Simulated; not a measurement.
# HgO, a composed functional: a self-consistent calculation at fixed positions

Program: an electronic-structure code (development build), plane waves with its own PAW datasets. The cell is a known structure type with other elements put in, at an estimated volume. It was generated, and needn't be a real material.

## Input

Lengths are in Å, energies in eV and positions fractional. Keys for the starting density, mixing and convergence are left out.

```yaml
crystal:
  lattice:
    - [0.0, 2.473756, 2.473756]
    - [2.473756, 0.0, 2.473756]
    - [2.473756, 2.473756, 0.0]
  atoms:
    - { symbol: Hg, position: [0.0, 0.0, 0.0] }
    - { symbol: O, position: [0.5, 0.5, 0.5] }
kpoints:
  mp_grid: { grid: [4, 4, 4], shift: [0, 0, 0] }
magnetization:
  spin_polarized: false
scf:
  occupations: { method: fermi_dirac }
hamiltonian:
  pseudopotentials: { kind: paw }
  xc: { preset: r2scan0, exx: 0.109 }
basis:
  ecutwfc: 500
```

## Result

The hybrid ran on the mesh above. Its free energy and density were then corrected to a 6×6×6 mesh, by adding the change that an r2SCAN run showed between the two meshes.

- Free energy: -14392.7387 eV per cell, -7196.3693 eV per atom (its zero depends on the PAW datasets)
- Valence electrons: 26
- k-points at the start of the run: 8
- Spin: not polarised

Electrons near each atom are the smooth valence density's integral over a sphere (radii in Å: Hg 1.40, O 0.95). The spheres may overlap, only waves up to 11 Å⁻¹ are summed, and the values aren't ionic charges.

| Atom | Electrons |
|---|---|
| Hg 1 | 18.37 |
| O 2 | 5.51 |

Long-wave Fourier components of the smooth valence density, as the integral over the cell of the density times exp(-iG·r), in electrons:

| h k l | d, Å | Re | Im |
|---|---|---|---|
| 0 0 1 | 2.856 | 7.68 | 0.00 |
| 0 1 0 | 2.856 | 7.68 | 0.00 |
| 1 0 0 | 2.856 | 7.68 | 0.00 |
| 1 1 1 | 2.856 | 7.68 | 0.00 |
| 0 1 1 | 2.474 | 14.3 | 0.00 |
| 1 0 1 | 2.474 | 14.3 | 0.00 |
| 1 1 0 | 2.474 | 14.3 | 0.00 |
| 0 1 -1 | 1.749 | 8.58 | 0.00 |
| 1 0 -1 | 1.749 | 8.58 | 0.00 |
| 1 1 2 | 1.749 | 8.58 | 0.00 |
| 1 2 1 | 1.749 | 8.58 | 0.00 |
| 1 -1 0 | 1.749 | 8.58 | 0.00 |
| 2 1 1 | 1.749 | 8.58 | 0.00 |
| 0 1 2 | 1.492 | 2.59 | 0.00 |

This state isn't known to be the ground state.
